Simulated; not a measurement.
# Ga12Co4, r2SCAN: a self-consistent calculation at fixed positions

Program: an electronic-structure code (development build), plane waves with its own PAW datasets. The cell is disordered. It was generated, and needn't be a real material.

## Input

Lengths are in Å, energies in eV and positions fractional. Keys for the starting density, mixing and convergence are left out.

```yaml
crystal:
  lattice:
    - [6.892944, -0.762852, 1.299878]
    - [-0.274812, 6.473051, -0.520997]
    - [-0.068782, -0.059624, 6.469704]
  atoms:
    - { symbol: Ga, position: [0.641911, 0.00879, 0.71566] }
    - { symbol: Ga, position: [0.85912, 0.221456, 0.415441] }
    - { symbol: Ga, position: [0.538232, 0.711255, 0.982177] }
    - { symbol: Ga, position: [0.520189, 0.308876, 0.980699] }
    - { symbol: Ga, position: [0.881164, 0.357497, 0.81492] }
    - { symbol: Ga, position: [0.142727, 0.959478, 0.325357] }
    - { symbol: Ga, position: [0.399768, 0.711148, 0.401951] }
    - { symbol: Ga, position: [0.629412, 0.493221, 0.600067] }
    - { symbol: Ga, position: [0.514268, 0.102522, 0.312295] }
    - { symbol: Ga, position: [0.220101, 0.355596, 0.262709] }
    - { symbol: Ga, position: [0.064763, 0.615515, 0.078976] }
    - { symbol: Ga, position: [0.790418, 0.84378, 0.234349] }
    - { symbol: Co, position: [0.002871, 0.982076, 0.730425] }
    - { symbol: Co, position: [0.010345, 0.611994, 0.508424] }
    - { symbol: Co, position: [0.289665, 0.953446, 0.925929] }
    - { symbol: Co, position: [0.259542, 0.368566, 0.750287] }
kpoints:
  mp_grid: { grid: [3, 3, 3], shift: [0.0, 0.0, 0.0] }
magnetization:
  spin_polarized: false
scf:
  occupations: { method: fermi_dirac, width: 0.0946 }
  lower_state_search: "off"
hamiltonian:
  pseudopotentials: { kind: paw }
  xc: r2scan
basis:
  ecutwfc: 500
```

## Result

- Free energy: -66001.6391 eV per cell, -4125.1024 eV per atom (its zero depends on the PAW datasets)
- Energy extrapolated to zero smearing: -66001.4125 eV per cell
- Valence electrons: 224
- k-points at the start of the run: 14
- Spin: not polarised

Electrons near each atom are the smooth valence density's integral over a sphere (radii in Å: Ga 1.40, Co 1.39). The spheres may overlap, only waves up to 11 Å⁻¹ are summed, and the values aren't ionic charges.

| Atom | Electrons |
|---|---|
| Ga 1 | 12.07 |
| Ga 2 | 12.19 |
| Ga 3 | 12.03 |
| Ga 4 | 12.25 |
| Ga 5 | 12.12 |
| Ga 6 | 12.23 |
| Ga 7 | 11.99 |
| Ga 8 | 11.96 |
| Ga 9 | 12.06 |
| Ga 10 | 12.11 |
| Ga 11 | 12.00 |
| Ga 12 | 12.02 |
| Co 13 | 16.25 |
| Co 14 | 16.47 |
| Co 15 | 16.42 |
| Co 16 | 16.19 |

Long-wave Fourier components of the smooth valence density, as its integral over the cell times exp(-iG·r), in electrons:

| h k l | d, Å | Re | Im |
|---|---|---|---|
| 1 0 0 | 6.867 | 6.32 | -13.3 |
| 0 1 0 | 6.400 | 4.16 | -0.90 |
| 0 0 1 | 6.358 | -6.57 | 8.20 |
| 1 0 1 | 5.099 | -27.0 | -11.2 |
| 1 -1 0 | 5.080 | -5.69 | -2.56 |
| 0 1 -1 | 4.657 | -10.8 | 6.16 |
| 0 1 1 | 4.377 | 21.9 | -3.42 |
| 1 1 0 | 4.364 | -1.11 | 7.97 |
| 1 -1 1 | 4.345 | 4.94 | -1.34 |
| 1 0 -1 | 4.327 | -12.2 | -16.2 |
| 1 1 1 | 3.706 | 1.76 | 6.55 |
| 1 -1 -1 | 3.676 | 4.11 | -16.6 |
| 1 1 -1 | 3.499 | -19.4 | -17.0 |
| 2 0 0 | 3.434 | 15.4 | -8.93 |

This state isn't known to be the ground state.
